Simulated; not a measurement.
# Te10Hf2, r2SCAN: a self-consistent calculation at fixed positions

Program: an electronic-structure code (development build), plane waves with its own PAW datasets. The cell is disordered. It was generated, and needn't be a real material.

## Input

Lengths are in Å, energies in eV and positions fractional. Keys for the starting density, mixing and convergence are left out.

```yaml
crystal:
  lattice:
    - [7.281557, 0.595505, -0.547765]
    - [0.137403, 7.857696, 0.323513]
    - [-0.41318, 1.498621, 7.240069]
  atoms:
    - { symbol: Te, position: [0.622086, 0.489552, 0.08312] }
    - { symbol: Te, position: [0.893219, 0.546284, 0.484019] }
    - { symbol: Te, position: [0.006275, 0.269861, 0.884079] }
    - { symbol: Te, position: [0.109001, 0.542973, 0.136475] }
    - { symbol: Te, position: [0.77834, 0.174513, 0.441611] }
    - { symbol: Te, position: [0.575467, 0.378029, 0.698453] }
    - { symbol: Hf, position: [0.44835, 0.755705, 0.344686] }
    - { symbol: Hf, position: [0.255161, 0.154995, 0.470629] }
    - { symbol: Te, position: [0.985242, 0.914078, 0.242248] }
    - { symbol: Te, position: [0.232828, 0.641674, 0.732804] }
    - { symbol: Te, position: [0.498568, 0.998167, 0.911805] }
    - { symbol: Te, position: [0.898229, 0.878321, 0.824039] }
kpoints:
  mp_grid: { grid: [3, 3, 3], shift: [0.0, 0.0, 0.0] }
magnetization:
  spin_polarized: false
scf:
  occupations: { method: fermi_dirac }
  lower_state_search: "off"
hamiltonian:
  pseudopotentials: { kind: paw }
  xc: r2scan
basis:
  ecutwfc: 500
```

## Result

- Free energy: -101408.3695 eV per cell, -8450.6975 eV per atom (its zero depends on the PAW datasets)
- Energy extrapolated to zero smearing: -101408.2110 eV per cell
- Valence electrons: 212
- k-points at the start of the run: 14
- Spin: not polarised

Electrons near each atom are the smooth valence density's integral over a sphere (radii in Å: Te 1.40, Hf 1.40). The spheres may overlap, only waves up to 11 Å⁻¹ are summed, and the values aren't ionic charges.

| Atom | Electrons |
|---|---|
| Te 1 | 13.94 |
| Te 2 | 13.94 |
| Te 3 | 13.93 |
| Te 4 | 13.95 |
| Te 5 | 13.94 |
| Te 6 | 13.96 |
| Hf 7 | 23.44 |
| Hf 8 | 23.42 |
| Te 9 | 13.95 |
| Te 10 | 13.96 |
| Te 11 | 13.95 |
| Te 12 | 13.93 |

Long-wave Fourier components of the smooth valence density, as the integral over the cell of the density times exp(-iG·r), in electrons:

| h k l | d, Å | Re | Im |
|---|---|---|---|
| 0 1 0 | 7.571 | -5.30 | 2.79 |
| 1 0 0 | 7.221 | 5.71 | -5.97 |
| 0 0 1 | 7.115 | -18.4 | -5.18 |
| 0 1 1 | 6.005 | 12.8 | 9.35 |
| 1 1 0 | 5.592 | 9.97 | -11.5 |
| 1 0 -1 | 5.465 | 10.4 | 9.53 |
| 1 -1 0 | 4.922 | -6.98 | 0.98 |
| 1 0 1 | 4.747 | 1.70 | 11.9 |
| 1 -1 -1 | 4.657 | -9.13 | 13.1 |
| 0 1 -1 | 4.629 | -24.8 | 12.0 |
| 1 1 1 | 4.578 | -19.1 | 17.4 |
| 1 1 -1 | 4.236 | 23.9 | 17.6 |
| 0 2 0 | 3.785 | 1.01 | -12.0 |
| 0 2 1 | 3.763 | 21.0 | 32.2 |

This state isn't known to be the ground state.
